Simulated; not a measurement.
# Tb4O6Pt, PBE +U: a self-consistent calculation at fixed positions

Program: an electronic-structure code (development build), plane waves with its own PAW datasets. The cell is a crystal's, with a point defect. It was generated, and needn't be a real material.

## Input

Lengths are in Å, energies in eV and positions fractional. Keys for the starting density, mixing and convergence are left out.

```yaml
crystal:
  lattice:
    - [2.953373, 5.118435, -0.000743]
    - [-2.949659, 5.116291, 1.2e-05]
    - [-0.001928, -3.411962, 5.396482]
  atoms:
    - { symbol: Tb, position: [0.353205, 0.360841, 0.091604], spin: 6.0 }
    - { symbol: Tb, position: [0.14952, 0.152308, 0.465591], spin: -6.0 }
    - { symbol: Tb, position: [0.640133, 0.635126, 0.959115], spin: -6.0 }
    - { symbol: Tb, position: [0.869145, 0.866702, 0.556588], spin: 6.0 }
    - { symbol: O, position: [0.586136, 0.921069, 0.771839] }
    - { symbol: O, position: [0.234383, 0.553014, 0.739977] }
    - { symbol: O, position: [0.941666, 0.230231, 0.741167] }
    - { symbol: O, position: [0.458147, 0.054019, 0.279385] }
    - { symbol: O, position: [0.727302, 0.442013, 0.219627] }
    - { symbol: O, position: [0.046098, 0.755681, 0.25983] }
    - { symbol: Pt, position: [0.018744, 0.858164, 0.016494] }
kpoints:
  mp_grid: { grid: [4, 4, 4], shift: [0.0, 0.5, 0.0] }
magnetization:
  spin_polarized: true
scf:
  occupations: { method: fermi_dirac }
hamiltonian:
  pseudopotentials: { kind: paw }
  xc: pbe
  hubbard:
    sites: [{ species: Tb, l: f, u_eff: 6.29 }]
    projectors: all-electron-ortho-atomic
basis:
  ecutwfc: 420
```

## Result

- Free energy: -55713.1721 eV per cell, -5064.8338 eV per atom (its zero depends on the PAW datasets)
- Energy extrapolated to zero smearing: -55713.1713 eV per cell
- Valence electrons: 130
- k-points at the start of the run: 32
- Spin: collinear
- Total spin moment of the cell: about 0.0 μB

Electrons near each atom are the smooth valence density's integral over a sphere (radii in Å: Tb 1.40, O 0.95, Pt 1.40). The spheres may overlap, only waves up to 11 Å⁻¹ are summed, and the values aren't ionic charges. The spin moments are the program's own, from other spheres that don't overlap.

| Atom | Electrons | Spin moment, μB |
|---|---|---|
| Tb 1 | 16.85 | 5.86 |
| Tb 2 | 16.90 | -5.90 |
| Tb 3 | 16.84 | -5.84 |
| Tb 4 | 17.08 | 5.80 |
| O 5 | 5.63 | 0.00 |
| O 6 | 5.70 | 0.00 |
| O 7 | 5.71 | 0.00 |
| O 8 | 5.68 | 0.00 |
| O 9 | 5.70 | 0.00 |
| O 10 | 5.89 | 0.00 |
| Pt 11 | 17.67 | 0.00 |

Long-wave Fourier components of the smooth valence density, as its integral over the cell times exp(-iG·r), in electrons:

| h k l | d, Å | Re | Im |
|---|---|---|---|
| 0 0 1 | 5.396 | 13.3 | -3.93 |
| 1 1 -1 | 4.880 | 7.17 | 6.55 |
| 1 0 0 | 4.877 | 15.2 | -1.42 |
| 0 1 0 | 4.875 | 9.07 | 10.7 |
| 1 1 0 | 4.325 | -3.95 | 11.7 |
| 1 0 -1 | 4.325 | -7.80 | -1.46 |
| 0 1 -1 | 4.322 | -15.2 | 10.3 |
| 1 1 -2 | 3.175 | -25.5 | 4.86 |
| 1 0 1 | 3.173 | -27.4 | 6.18 |
| 0 1 1 | 3.173 | -31.3 | 13.9 |
| 2 1 -1 | 2.955 | 38.9 | 8.70 |
| 1 2 -1 | 2.953 | 28.0 | 11.4 |
| 1 -1 0 | 2.951 | 40.2 | -7.82 |
| 1 0 -2 | 2.736 | 14.2 | 3.38 |

This state isn't known to be the ground state. An open f shell has many self-consistent states, and a run often ends in a higher one.
